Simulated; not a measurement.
# Hf7O16, r2SCAN: a self-consistent calculation at fixed positions

Program: an electronic-structure code (development build), plane waves with its own PAW datasets. The cell is a crystal's, with a point defect. It was generated, and needn't be a real material.

## Input

Lengths are in Å, energies in eV and positions fractional. Keys for the starting density, mixing and convergence are left out.

```yaml
crystal:
  lattice:
    - [0.0, 5.07771843, 5.07771843]
    - [5.07771843, 0.0, 5.07771843]
    - [5.07771843, 5.07771843, 0.0]
  atoms:
    - { symbol: Hf, position: [0.0, 0.0, 0.5] }
    - { symbol: Hf, position: [0.0, 0.5, 0.0] }
    - { symbol: Hf, position: [0.0, 0.5, 0.5] }
    - { symbol: Hf, position: [0.5, 0.0, 0.0] }
    - { symbol: Hf, position: [0.5, 0.0, 0.5] }
    - { symbol: Hf, position: [0.5, 0.5, 0.0] }
    - { symbol: Hf, position: [0.5, 0.5, 0.5] }
    - { symbol: O, position: [0.131443856, 0.131443856, 0.131443856], spin: 0.375 }
    - { symbol: O, position: [0.131443856, 0.131443856, 0.605668433], spin: 0.375 }
    - { symbol: O, position: [0.131443856, 0.605668433, 0.131443856], spin: 0.375 }
    - { symbol: O, position: [0.125, 0.625, 0.625] }
    - { symbol: O, position: [0.605668433, 0.131443856, 0.131443856], spin: 0.375 }
    - { symbol: O, position: [0.625, 0.125, 0.625] }
    - { symbol: O, position: [0.625, 0.625, 0.125] }
    - { symbol: O, position: [0.625, 0.625, 0.625] }
    - { symbol: O, position: [0.375, 0.375, 0.375] }
    - { symbol: O, position: [0.375, 0.375, 0.875] }
    - { symbol: O, position: [0.375, 0.875, 0.375] }
    - { symbol: O, position: [0.394331567, 0.868556144, 0.868556144], spin: 0.375 }
    - { symbol: O, position: [0.875, 0.375, 0.375] }
    - { symbol: O, position: [0.868556144, 0.394331567, 0.868556144], spin: 0.375 }
    - { symbol: O, position: [0.868556144, 0.868556144, 0.394331567], spin: 0.375 }
    - { symbol: O, position: [0.868556144, 0.868556144, 0.868556144], spin: 0.375 }
kpoints:
  mp_grid: { grid: [3, 3, 3], shift: [0.0, 0.0, 0.0] }
magnetization:
  spin_polarized: true
scf:
  occupations: { method: fermi_dirac, width: 0.0147 }
hamiltonian:
  pseudopotentials: { kind: paw }
  xc: r2scan
basis:
  ecutwfc: 500
total_charge: -1
```

## Result

- Free energy: -119245.7636 eV per cell, -5184.5984 eV per atom (its zero depends on the PAW datasets)
- Energy extrapolated to zero smearing: -119245.7622 eV per cell
- Valence electrons: 279
- k-points at the start of the run: 4
- Spin: collinear

Electrons near each atom are the smooth valence density's integral over a sphere (radii in Å: Hf 1.40, O 0.95). The spheres may overlap, only waves up to 11 Å⁻¹ are summed, and the values aren't ionic charges. The spin moments are the program's own, from other spheres that don't overlap.

| Atom | Electrons | Spin moment, μB |
|---|---|---|
| Hf 1 | 24.18 | -0.01 |
| Hf 2 | 24.18 | -0.01 |
| Hf 3 | 24.18 | -0.01 |
| Hf 4 | 24.18 | -0.01 |
| Hf 5 | 24.18 | -0.01 |
| Hf 6 | 24.18 | -0.01 |
| Hf 7 | 24.13 | 0.00 |
| O 8 | 5.73 | 0.31 |
| O 9 | 5.73 | 0.31 |
| O 10 | 5.73 | 0.31 |
| O 11 | 5.85 | 0.07 |
| O 12 | 5.73 | 0.31 |
| O 13 | 5.85 | 0.07 |
| O 14 | 5.85 | 0.07 |
| O 15 | 5.85 | 0.07 |
| O 16 | 5.85 | 0.07 |
| O 17 | 5.85 | 0.07 |
| O 18 | 5.85 | 0.07 |
| O 19 | 5.73 | 0.31 |
| O 20 | 5.85 | 0.07 |
| O 21 | 5.73 | 0.31 |
| O 22 | 5.73 | 0.31 |
| O 23 | 5.73 | 0.31 |

Long-wave Fourier components of the smooth valence density, as its integral over the cell times exp(-iG·r), in electrons:

| h k l | d, Å | Re | Im |
|---|---|---|---|
| 0 0 1 | 5.863 | -24.5 | 0.00 |
| 0 1 0 | 5.863 | -24.5 | 0.00 |
| 1 0 0 | 5.863 | -24.5 | 0.00 |
| 1 1 1 | 5.863 | -24.5 | 0.00 |
| 0 1 1 | 5.078 | -25.4 | 0.00 |
| 1 0 1 | 5.078 | -25.4 | 0.00 |
| 1 1 0 | 5.078 | -25.4 | 0.00 |
| 0 1 -1 | 3.591 | -18.8 | 0.00 |
| 1 0 -1 | 3.591 | -18.8 | 0.00 |
| 1 1 2 | 3.591 | -18.8 | 0.00 |
| 1 2 1 | 3.591 | -18.8 | 0.00 |
| 1 -1 0 | 3.591 | -18.8 | 0.00 |
| 2 1 1 | 3.591 | -18.8 | 0.00 |
| 0 1 2 | 3.062 | -17.7 | 0.00 |

This state isn't known to be the ground state.
